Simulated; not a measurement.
# Bi8Ce2Ni2, PBE: a self-consistent calculation at fixed positions

Program: an electronic-structure code (development build), plane waves with its own PAW datasets. The cell is a known structure type with other elements put in, then strained and with its atoms displaced. It was generated, and needn't be a real material.

## Input

Lengths are in Å, energies in eV and positions fractional. Keys for the starting density, mixing and convergence are left out.

```yaml
crystal:
  lattice:
    - [4.930023, -0.003949, -0.003461]
    - [2.472569, -9.553498, 0.091803]
    - [0.005549, 0.078367, -7.97374]
  atoms:
    - { symbol: Bi, position: [0.304038, 0.386746, 0.934442] }
    - { symbol: Bi, position: [0.701088, 0.620383, 0.448883] }
    - { symbol: Bi, position: [0.687409, 0.624978, 0.048186] }
    - { symbol: Bi, position: [0.288769, 0.376038, 0.554105] }
    - { symbol: Ce, position: [0.08969, 0.766255, 0.766902] }
    - { symbol: Ce, position: [0.910788, 0.243267, 0.258124] }
    - { symbol: Bi, position: [0.532761, 0.989285, 0.004726] }
    - { symbol: Bi, position: [0.497575, 0.998306, 0.505825] }
    - { symbol: Bi, position: [0.960556, 0.110738, 0.737146] }
    - { symbol: Bi, position: [0.056014, 0.890431, 0.245327] }
    - { symbol: Ni, position: [0.788429, 0.461242, 0.748844] }
    - { symbol: Ni, position: [0.258353, 0.545854, 0.239493] }
kpoints:
  mp_grid: { grid: [4, 2, 3], shift: [0.5, 0.5, 0.5] }
magnetization:
  spin_polarized: false
scf:
  occupations: { method: fermi_dirac }
  lower_state_search: "off"
hamiltonian:
  pseudopotentials: { kind: paw }
  xc: pbe
basis:
  ecutwfc: 420
```

## Result

- Free energy: -124003.4445 eV per cell, -10333.6204 eV per atom (its zero depends on the PAW datasets)
- Energy extrapolated to zero smearing: -124003.0183 eV per cell
- Valence electrons: 180
- k-points at the start of the run: 12
- Spin: not polarised

Electrons near each atom are the smooth valence density's integral over a sphere (radii in Å: Bi 1.40, Ce 1.40, Ni 1.38). The spheres may overlap, only waves up to 11 Å⁻¹ are summed, and the values aren't ionic charges.

| Atom | Electrons |
|---|---|
| Bi 1 | 12.79 |
| Bi 2 | 12.76 |
| Bi 3 | 12.79 |
| Bi 4 | 12.80 |
| Ce 5 | 9.23 |
| Ce 6 | 9.20 |
| Bi 7 | 12.78 |
| Bi 8 | 12.78 |
| Bi 9 | 12.80 |
| Bi 10 | 12.80 |
| Ni 11 | 17.29 |
| Ni 12 | 17.22 |

Long-wave Fourier components of the smooth valence density, as its integral over the cell times exp(-iG·r), in electrons:

| h k l | d, Å | Re | Im |
|---|---|---|---|
| 0 1 0 | 9.550 | -23.3 | 2.25 |
| 0 0 1 | 7.973 | 0.61 | 1.68 |
| 0 1 -1 | 6.180 | -19.7 | 5.44 |
| 0 1 1 | 6.062 | 16.8 | 3.55 |
| 1 1 0 | 4.775 | -6.20 | -1.47 |
| 0 2 0 | 4.775 | 41.5 | 1.33 |
| 1 0 0 | 4.772 | 1.16 | 0.14 |
| 0 2 -1 | 4.132 | 12.0 | 0.19 |
| 1 0 1 | 4.106 | -17.7 | 5.18 |
| 1 1 -1 | 4.103 | -12.0 | 10.3 |
| 1 1 1 | 4.090 | 16.5 | -1.69 |
| 1 0 -1 | 4.083 | 14.3 | -4.10 |
| 0 2 1 | 4.061 | -10.1 | 2.64 |
| 0 0 2 | 3.986 | -12.2 | -2.28 |

This state isn't known to be the ground state.
